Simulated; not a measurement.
# YGe2Gd2, a composed functional: a self-consistent calculation at fixed positions

Program: an electronic-structure code (development build), plane waves with its own PAW datasets. The cell is a known structure type with other elements put in, at an estimated volume. It was generated, and needn't be a real material.

## Input

Lengths are in Å, energies in eV and positions fractional. Keys for the starting density, mixing and convergence are left out.

```yaml
crystal:
  lattice:
    - [4.57499, 0.0, 0.0]
    - [-2.287495, 3.962061, 0.0]
    - [0.0, 0.0, 7.288433]
  atoms:
    - { symbol: "Y", position: [0.0, 0.0, 0.0] }
    - { symbol: Ge, position: [0.3333, 0.6667, 0.2573] }
    - { symbol: Ge, position: [0.6667, 0.3333, 0.7427] }
    - { symbol: Gd, position: [0.3333, 0.6667, 0.642], spin: 7.0 }
    - { symbol: Gd, position: [0.6667, 0.3333, 0.358], spin: 7.0 }
kpoints:
  mp_grid: { grid: [5, 5, 3], shift: [0, 0, 0] }
magnetization:
  spin_polarized: true
scf:
  occupations: { method: cold, width: 0.0902 }
hamiltonian:
  pseudopotentials: { kind: paw }
  xc:
    exchange: hjs_pbesol
    correlation: pbesol
    exx: { coeff: 0.225, omega: 0.214 }
basis:
  ecutwfc: 420
```

## Result

- Free energy: -30853.1256 eV per cell, -6170.6251 eV per atom (its zero depends on the PAW datasets)
- Energy extrapolated to zero smearing: -30853.1266 eV per cell
- Valence electrons: 75
- k-points at the start of the run: 24
- Spin: collinear
- Total spin moment of the cell: about 15.0 μB

Electrons near each atom are the smooth valence density's integral over a sphere (radii in Å: Y 1.40, Ge 1.40, Gd 1.40). The spheres may overlap, only waves up to 11 Å⁻¹ are summed, and the values aren't ionic charges. The spin moments are the program's own, from other spheres that don't overlap.

| Atom | Electrons | Spin moment, μB |
|---|---|---|
| Y 1 | 8.70 | 0.10 |
| Ge 2 | 13.21 | -0.06 |
| Ge 3 | 13.21 | -0.06 |
| Gd 4 | 15.87 | 7.12 |
| Gd 5 | 15.87 | 7.12 |

Long-wave Fourier components of the smooth valence density, as its integral over the cell times exp(-iG·r), in electrons:

| h k l | d, Å | Re | Im |
|---|---|---|---|
| 0 0 1 | 7.288 | -12.0 | 0.00 |
| 0 1 0 | 3.962 | -17.1 | 0.00 |
| 1 0 0 | 3.962 | -17.1 | 0.00 |
| 1 -1 0 | 3.962 | -17.1 | 0.00 |
| 0 0 2 | 3.644 | -20.5 | 0.00 |
| 0 1 1 | 3.481 | 16.5 | 0.00 |
| 0 1 -1 | 3.481 | 11.2 | 0.00 |
| 1 0 1 | 3.481 | 11.2 | 0.00 |
| 1 0 -1 | 3.481 | 16.5 | 0.00 |
| 1 -1 1 | 3.481 | 16.5 | 0.00 |
| 1 -1 -1 | 3.481 | 11.2 | 0.00 |
| 0 1 2 | 2.682 | 29.8 | 0.00 |
| 0 1 -2 | 2.682 | 1.09 | 0.00 |
| 1 0 2 | 2.682 | 1.09 | 0.00 |

This state isn't known to be the ground state.
